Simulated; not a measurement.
# Ag4Ge3Ca2, a composed functional: a self-consistent calculation at fixed positions

Program: an electronic-structure code (development build), plane waves with its own PAW datasets. The cell is a crystal's, with a point defect. It was generated, and needn't be a real material.

## Input

Lengths are in Å, energies in eV and positions fractional. Keys for the starting density, mixing and convergence are left out.

```yaml
crystal:
  lattice:
    - [-2.167116, 2.165891, 5.586617]
    - [4.314537, -0.012871, -0.002704]
    - [-0.025742, 8.710272, -0.028702]
  atoms:
    - { symbol: Ag, position: [0.495838, 0.248962, 0.619771] }
    - { symbol: Ag, position: [0.526555, 0.239051, 0.11461] }
    - { symbol: Ag, position: [0.46514, 0.734427, 0.884864] }
    - { symbol: Ag, position: [0.488627, 0.756089, 0.379718] }
    - { symbol: Ge, position: [0.779775, 0.407595, 0.800666] }
    - { symbol: Ge, position: [0.212892, 0.655119, 0.205449] }
    - { symbol: Ge, position: [0.241815, 0.659717, 0.68026] }
    - { symbol: Ca, position: [0.99783, 0.002462, 0.00313] }
    - { symbol: Ca, position: [0.013805, 0.010218, 0.494884] }
kpoints:
  mp_grid: { grid: [3, 5, 3], shift: [0.0, 0.0, 0.5] }
magnetization:
  spin_polarized: false
scf:
  occupations: { method: fermi_dirac }
  lower_state_search: "off"
hamiltonian:
  pseudopotentials: { kind: paw }
  xc:
    exchange: { pbe: { weight: 1.0, kappa: 1.25, mu: 0.1867 } }
    correlation: lda
basis:
  ecutwfc: 420
```

## Result

- Free energy: -47108.1768 eV per cell, -5234.2419 eV per atom (its zero depends on the PAW datasets)
- Energy extrapolated to zero smearing: -47108.1043 eV per cell
- Valence electrons: 138
- k-points at the start of the run: 23
- Spin: not polarised

Electrons near each atom are the smooth valence density's integral over a sphere (radii in Å: Ag 1.40, Ge 1.40, Ca 1.40). The spheres may overlap, only waves up to 11 Å⁻¹ are summed, and the values aren't ionic charges.

| Atom | Electrons |
|---|---|
| Ag 1 | 18.14 |
| Ag 2 | 18.12 |
| Ag 3 | 18.17 |
| Ag 4 | 18.11 |
| Ge 5 | 12.98 |
| Ge 6 | 12.93 |
| Ge 7 | 13.14 |
| Ca 8 | 8.32 |
| Ca 9 | 8.37 |

Long-wave Fourier components of the smooth valence density, as its integral over the cell times exp(-iG·r), in electrons:

| h k l | d, Å | Re | Im |
|---|---|---|---|
| 0 0 1 | 8.134 | 2.96 | 11.3 |
| 1 0 1 | 5.646 | -7.31 | 6.81 |
| 1 0 0 | 5.592 | -44.4 | -15.4 |
| 0 0 2 | 4.067 | -6.33 | -7.70 |
| 1 0 2 | 4.049 | -10.7 | 6.62 |
| 1 -1 0 | 4.027 | -21.0 | 1.65 |
| 0 1 0 | 4.024 | -7.79 | 11.9 |
| 1 0 -1 | 3.990 | 8.38 | 6.58 |
| 1 -1 1 | 3.817 | 3.14 | -6.93 |
| 0 1 1 | 3.798 | 3.91 | -13.3 |
| 0 1 -1 | 3.441 | -9.13 | 7.02 |
| 1 -1 -1 | 3.432 | -10.8 | 0.86 |
| 1 -1 2 | 3.074 | -11.5 | 6.83 |
| 0 1 2 | 3.056 | -11.2 | -7.96 |

This state isn't known to be the ground state.
